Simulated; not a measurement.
# Rb4Te2O10, PBE: a self-consistent calculation at fixed positions

Program: an electronic-structure code (development build), plane waves with its own PAW datasets. The cell is a known structure type with other elements put in, then strained and with its atoms displaced. It was generated, and needn't be a real material.

## Input

Lengths are in Å, energies in eV and positions fractional. Keys for the starting density, mixing and convergence are left out.

```yaml
crystal:
  lattice:
    - [-0.066729, 5.979938, -0.00777]
    - [3.873196, -3.039897, 5.837173]
    - [4.12293, 2.951901, -5.870393]
  atoms:
    - { symbol: Rb, position: [0.346861, 0.67997, 0.997781] }
    - { symbol: Rb, position: [0.67636, 0.817517, 0.504743] }
    - { symbol: Rb, position: [0.64316, 0.335601, 0.007315] }
    - { symbol: Rb, position: [0.348094, 0.1776, 0.512721] }
    - { symbol: Te, position: [0.004984, 0.99905, 0.999441] }
    - { symbol: Te, position: [0.009934, 0.510759, 0.50928] }
    - { symbol: O, position: [0.224169, 0.018253, 0.138216] }
    - { symbol: O, position: [0.356209, 0.493222, 0.370708] }
    - { symbol: O, position: [0.759753, 0.984934, 0.86436] }
    - { symbol: O, position: [0.659563, 0.522422, 0.630877] }
    - { symbol: O, position: [0.738146, 0.819235, 0.12657] }
    - { symbol: O, position: [0.053243, 0.69906, 0.372944] }
    - { symbol: O, position: [0.273313, 0.202947, 0.867672] }
    - { symbol: O, position: [0.947131, 0.300035, 0.623349] }
    - { symbol: O, position: [0.115637, 0.745552, 0.750772] }
    - { symbol: O, position: [0.874631, 0.255586, 0.256532] }
kpoints:
  mp_grid: { grid: [4, 3, 3], shift: [0.0, 0.5, 0.5] }
magnetization:
  spin_polarized: false
scf:
  occupations: { method: fermi_dirac }
  lower_state_search: "off"
hamiltonian:
  pseudopotentials: { kind: paw }
  xc: pbe
basis:
  ecutwfc: 420
```

## Result

- Free energy: -32691.7105 eV per cell, -2043.2319 eV per atom (its zero depends on the PAW datasets)
- Energy extrapolated to zero smearing: -32691.4141 eV per cell
- Valence electrons: 128
- k-points at the start of the run: 19
- Spin: not polarised

Electrons near each atom are the smooth valence density's integral over a sphere (radii in Å: Rb 1.40, Te 1.40, O 0.95). The spheres may overlap, only waves up to 11 Å⁻¹ are summed, and the values aren't ionic charges.

| Atom | Electrons |
|---|---|
| Rb 1 | 7.53 |
| Rb 2 | 7.56 |
| Rb 3 | 7.53 |
| Rb 4 | 7.54 |
| Te 5 | 14.58 |
| Te 6 | 14.62 |
| O 7 | 5.58 |
| O 8 | 5.54 |
| O 9 | 5.48 |
| O 10 | 5.55 |
| O 11 | 5.58 |
| O 12 | 5.50 |
| O 13 | 5.51 |
| O 14 | 5.49 |
| O 15 | 5.64 |
| O 16 | 5.50 |

Long-wave Fourier components of the smooth valence density, as its integral over the cell times exp(-iG·r), in electrons:

| h k l | d, Å | Re | Im |
|---|---|---|---|
| 0 0 1 | 6.697 | -0.77 | 1.44 |
| 0 1 0 | 6.504 | -0.45 | 1.58 |
| 0 1 -1 | 5.849 | 31.7 | -0.01 |
| 1 -1 1 | 5.330 | 23.6 | -0.19 |
| 1 0 0 | 5.318 | 22.6 | -0.26 |
| 1 -1 0 | 4.839 | 6.50 | -1.39 |
| 1 0 1 | 4.737 | -5.45 | -0.25 |
| 0 1 1 | 3.995 | 32.6 | -1.30 |
| 1 0 -1 | 3.760 | -2.49 | -0.63 |
| 1 -1 2 | 3.719 | 1.18 | -0.46 |
| 1 -2 1 | 3.698 | -2.21 | 1.90 |
| 1 1 0 | 3.644 | 2.21 | 2.25 |
| 0 1 -2 | 3.548 | -0.23 | 0.96 |
| 0 2 -1 | 3.462 | -0.12 | 3.98 |

This state isn't known to be the ground state.
